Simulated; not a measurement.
# Ni2Te2, r2SCAN: a self-consistent calculation at fixed positions

Program: an electronic-structure code (development build), plane waves with its own PAW datasets. The cell is a known structure type with other elements put in, then strained and with its atoms displaced. It was generated, and needn't be a real material.

## Input

Lengths are in Å, energies in eV and positions fractional. Keys for the starting density, mixing and convergence are left out.

```yaml
crystal:
  lattice:
    - [3.1945, -0.013262, 0.029618]
    - [-0.017201, 4.016984, -0.012743]
    - [0.065301, -0.021661, 6.877442]
  atoms:
    - { symbol: Ni, position: [0.23677, 0.712433, 0.460216] }
    - { symbol: Ni, position: [0.756793, 0.2589, 0.534485] }
    - { symbol: Te, position: [0.236837, 0.246754, 0.213691] }
    - { symbol: Te, position: [0.745427, 0.765239, 0.767606] }
kpoints:
  mp_grid: { grid: [6, 5, 3], shift: [0.5, 0.0, 0.0] }
magnetization:
  spin_polarized: false
scf:
  occupations: { method: gaussian, width: 0.0402 }
  lower_state_search: "off"
hamiltonian:
  pseudopotentials: { kind: paw }
  xc: r2scan
basis:
  ecutwfc: 500
```

## Result

- Free energy: -25680.2875 eV per cell, -6420.0719 eV per atom (its zero depends on the PAW datasets)
- Energy extrapolated to zero smearing: -25680.2853 eV per cell
- Valence electrons: 68
- k-points at the start of the run: 45
- Spin: not polarised

Electrons near each atom are the smooth valence density's integral over a sphere (radii in Å: Ni 1.38, Te 1.40). The spheres may overlap, only waves up to 11 Å⁻¹ are summed, and the values aren't ionic charges.

| Atom | Electrons |
|---|---|
| Ni 1 | 17.67 |
| Ni 2 | 17.66 |
| Te 3 | 14.08 |
| Te 4 | 14.11 |

Long-wave Fourier components of the smooth valence density, as the integral over the cell of the density times exp(-iG·r), in electrons:

| h k l | d, Å | Re | Im |
|---|---|---|---|
| 0 0 1 | 6.876 | -28.2 | -0.27 |
| 0 1 0 | 4.017 | -3.11 | -0.46 |
| 0 1 -1 | 3.478 | 18.2 | -2.19 |
| 0 1 1 | 3.459 | -9.62 | 0.72 |
| 0 0 2 | 3.438 | 6.29 | -1.46 |
| 1 0 0 | 3.194 | 2.31 | 0.07 |
| 1 0 1 | 2.918 | -25.7 | -2.33 |
| 1 0 -1 | 2.876 | 22.4 | -0.03 |
| 0 1 -2 | 2.620 | 12.4 | -0.23 |
| 0 1 2 | 2.604 | -20.7 | -2.30 |
| 1 -1 0 | 2.510 | -8.87 | 3.20 |
| 1 1 0 | 2.490 | 8.32 | 2.38 |
| 1 -1 1 | 2.372 | 25.6 | -0.95 |
| 1 0 2 | 2.362 | 6.82 | -0.27 |

This state isn't known to be the ground state. Spin polarisation was switched off, and a magnetic state may lie much lower.
